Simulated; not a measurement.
# Os2LuSi2, a composed functional +U: a self-consistent calculation at fixed positions

Program: an electronic-structure code (development build), plane waves with its own PAW datasets. The cell is strained, with displaced atoms. It was generated, and needn't be a real material.

## Input

Lengths are in Å, energies in eV and positions fractional. Keys for the starting density, mixing and convergence are left out.

```yaml
crystal:
  lattice:
    - [0.010508, 4.183415, 0.104997]
    - [4.05772, 0.010508, -0.003444]
    - [2.038116, 1.974965, -4.807167]
  atoms:
    - { symbol: Os, position: [0.710524, 0.231474, 0.496649] }
    - { symbol: Os, position: [0.223097, 0.766644, 0.513319] }
    - { symbol: Lu, position: [0.013614, 0.010324, 0.024805] }
    - { symbol: Si, position: [0.442379, 0.341745, 0.246887] }
    - { symbol: Si, position: [0.612685, 0.585413, 0.703854] }
kpoints:
  mp_grid: { grid: [5, 5, 4], shift: [0.5, 0.0, 0.5] }
magnetization:
  spin_polarized: false
scf:
  occupations: { method: fermi_dirac }
  lower_state_search: "off"
hamiltonian:
  pseudopotentials: { kind: paw }
  xc:
    exchange: { pbe: { weight: 1.0, kappa: 1.122, mu: 0.1277 } }
    correlation: pbesol
  hubbard:
    projectors: all-electron-ortho-atomic
    sites: [{ species: Lu, l: f, u_eff: 6.02 }]
basis:
  ecutwfc: 420
```

## Result

- Free energy: -38387.4617 eV per cell, -7677.4923 eV per atom (its zero depends on the PAW datasets)
- Energy extrapolated to zero smearing: -38387.4187 eV per cell
- Valence electrons: 65
- k-points at the start of the run: 50
- Spin: not polarised

Electrons near each atom are the smooth valence density's integral over a sphere (radii in Å: Os 1.40, Lu 1.40, Si 1.40). The spheres may overlap, only waves up to 11 Å⁻¹ are summed, and the values aren't ionic charges.

| Atom | Electrons |
|---|---|
| Os 1 | 15.58 |
| Os 2 | 15.29 |
| Lu 3 | 22.86 |
| Si 4 | 4.64 |
| Si 5 | 4.64 |

Eigenvalues of the Hubbard occupation matrices (for one spin):

- Lu 3 4f: 1.00 1.00 1.00 1.00 1.00 1.00 1.00

Long-wave Fourier components of the smooth valence density, as its integral over the cell times exp(-iG·r), in electrons:

| h k l | d, Å | Re | Im |
|---|---|---|---|
| 0 0 1 | 4.853 | -5.37 | -2.59 |
| 1 0 0 | 3.911 | 15.3 | -1.29 |
| 1 0 1 | 3.771 | 19.4 | -4.26 |
| 0 1 1 | 3.746 | 13.2 | -4.92 |
| 0 1 0 | 3.741 | 19.1 | -1.86 |
| 1 1 1 | 2.919 | 0.78 | -7.89 |
| 1 -1 0 | 2.904 | 1.32 | -4.81 |
| 1 0 -1 | 2.623 | 16.4 | 0.75 |
| 1 1 0 | 2.539 | 30.0 | 0.82 |
| 1 -1 -1 | 2.533 | 29.7 | 5.48 |
| 0 1 2 | 2.532 | 18.4 | -5.28 |
| 0 1 -1 | 2.527 | 15.4 | 1.53 |
| 1 0 2 | 2.498 | 13.0 | -6.07 |
| 1 1 2 | 2.465 | 26.6 | -4.80 |

This state isn't known to be the ground state.
